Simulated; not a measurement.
# Ca5Al10Ge10, PBEsol: a self-consistent calculation at fixed positions

Program: an electronic-structure code (development build), plane waves with its own PAW datasets. The cell is a slab in vacuum. It was generated, and needn't be a real material.

## Input

Lengths are in Å, energies in eV and positions fractional. Keys for the starting density, mixing and convergence are left out.

```yaml
crystal:
  lattice:
    - [4.131494, 0.0, 0.0]
    - [-2.427339, -8.121006, 0.0]
    - [0.0, 0.0, 31.82215024]
  atoms:
    - { symbol: Ca, position: [0.701684, 0.16163, 0.32799315] }
    - { symbol: Ca, position: [0.285091, 0.37516, 0.42657326] }
    - { symbol: Ca, position: [0.875262, 0.594036, 0.5287966] }
    - { symbol: Ca, position: [0.469199, 0.810164, 0.62017915] }
    - { symbol: Ca, position: [0.047513, 0.013644, 0.72046886] }
    - { symbol: Al, position: [0.010709, 0.804506, 0.33157651] }
    - { symbol: Al, position: [0.598843, 0.998542, 0.43034164] }
    - { symbol: Al, position: [0.248432, 0.281318, 0.52637413] }
    - { symbol: Al, position: [0.805844, 0.422825, 0.63308959] }
    - { symbol: Al, position: [0.451828, 0.657744, 0.73289046] }
    - { symbol: Al, position: [0.371419, 0.506029, 0.31397895] }
    - { symbol: Al, position: [0.932658, 0.754776, 0.42346605] }
    - { symbol: Al, position: [0.588029, 0.008939, 0.51927361] }
    - { symbol: Al, position: [0.145831, 0.160361, 0.61944361] }
    - { symbol: Al, position: [0.773823, 0.36983, 0.72445854] }
    - { symbol: Ge, position: [0.260854, 0.303721, 0.26710954] }
    - { symbol: Ge, position: [0.879401, 0.51776, 0.35793976] }
    - { symbol: Ge, position: [0.432902, 0.704675, 0.46069003] }
    - { symbol: Ge, position: [0.083329, 0.94502, 0.56439804] }
    - { symbol: Ge, position: [0.602854, 0.165336, 0.66457802] }
    - { symbol: Ge, position: [0.523286, 0.848306, 0.28528574] }
    - { symbol: Ge, position: [0.068621, 0.019446, 0.39107249] }
    - { symbol: Ge, position: [0.717515, 0.244988, 0.48908122] }
    - { symbol: Ge, position: [0.265221, 0.48384, 0.58440538] }
    - { symbol: Ge, position: [0.930513, 0.670077, 0.6881279] }
kpoints:
  mp_grid: { grid: [5, 3, 1], shift: [0.0, 0.0, 0.0] }
magnetization:
  spin_polarized: false
scf:
  occupations: { method: fermi_dirac }
  lower_state_search: "off"
hamiltonian:
  pseudopotentials: { kind: paw }
  xc: pbesol
efield:
  axis: 3
  dipole_correction: true
  amplitude: -0.264
basis:
  ecutwfc: 420
```

## Result

- Free energy: -56748.5853 eV per cell, -2269.9434 eV per atom (its zero depends on the PAW datasets)
- Energy extrapolated to zero smearing: -56748.4067 eV per cell
- Valence electrons: 220
- k-points at the start of the run: 8
- Spin: not polarised

Electrons near each atom are the smooth valence density's integral over a sphere (radii in Å: Ca 1.40, Al 1.40, Ge 1.40). The spheres may overlap, only waves up to 11 Å⁻¹ are summed, and the values aren't ionic charges.

| Atom | Electrons |
|---|---|
| Ca 1 | 8.48 |
| Ca 2 | 8.46 |
| Ca 3 | 8.53 |
| Ca 4 | 8.46 |
| Ca 5 | 8.39 |
| Al 6 | 2.13 |
| Al 7 | 2.27 |
| Al 8 | 2.20 |
| Al 9 | 2.18 |
| Al 10 | 1.91 |
| Al 11 | 2.26 |
| Al 12 | 2.29 |
| Al 13 | 2.30 |
| Al 14 | 2.11 |
| Al 15 | 1.85 |
| Ge 16 | 12.75 |
| Ge 17 | 13.09 |
| Ge 18 | 13.20 |
| Ge 19 | 13.14 |
| Ge 20 | 13.32 |
| Ge 21 | 12.76 |
| Ge 22 | 13.33 |
| Ge 23 | 13.44 |
| Ge 24 | 13.19 |
| Ge 25 | 13.08 |

Long-wave Fourier components of the smooth valence density, as its integral over the cell times exp(-iG·r), in electrons:

| h k l | d, Å | Re | Im |
|---|---|---|---|
| 0 0 1 | 31.822 | -140 | -5.83 |
| 0 0 2 | 15.911 | 0.53 | -0.21 |
| 0 0 3 | 10.607 | 44.8 | 7.57 |
| 0 1 0 | 8.121 | 1.63 | -0.93 |
| 0 0 4 | 7.955 | 1.03 | -2.13 |
| 0 1 1 | 7.869 | -8.51 | 1.55 |
| 0 1 -1 | 7.869 | 14.4 | -4.59 |
| 0 1 2 | 7.233 | -2.76 | 1.92 |
| 0 1 -2 | 7.233 | -17.5 | 4.60 |
| 0 1 3 | 6.448 | 10.5 | -1.69 |
| 0 1 -3 | 6.448 | 7.99 | 2.76 |
| 0 0 5 | 6.364 | -27.3 | -6.18 |
| 0 1 4 | 5.683 | -0.25 | -1.15 |
| 0 1 -4 | 5.683 | -2.32 | -6.27 |

This state isn't known to be the ground state.
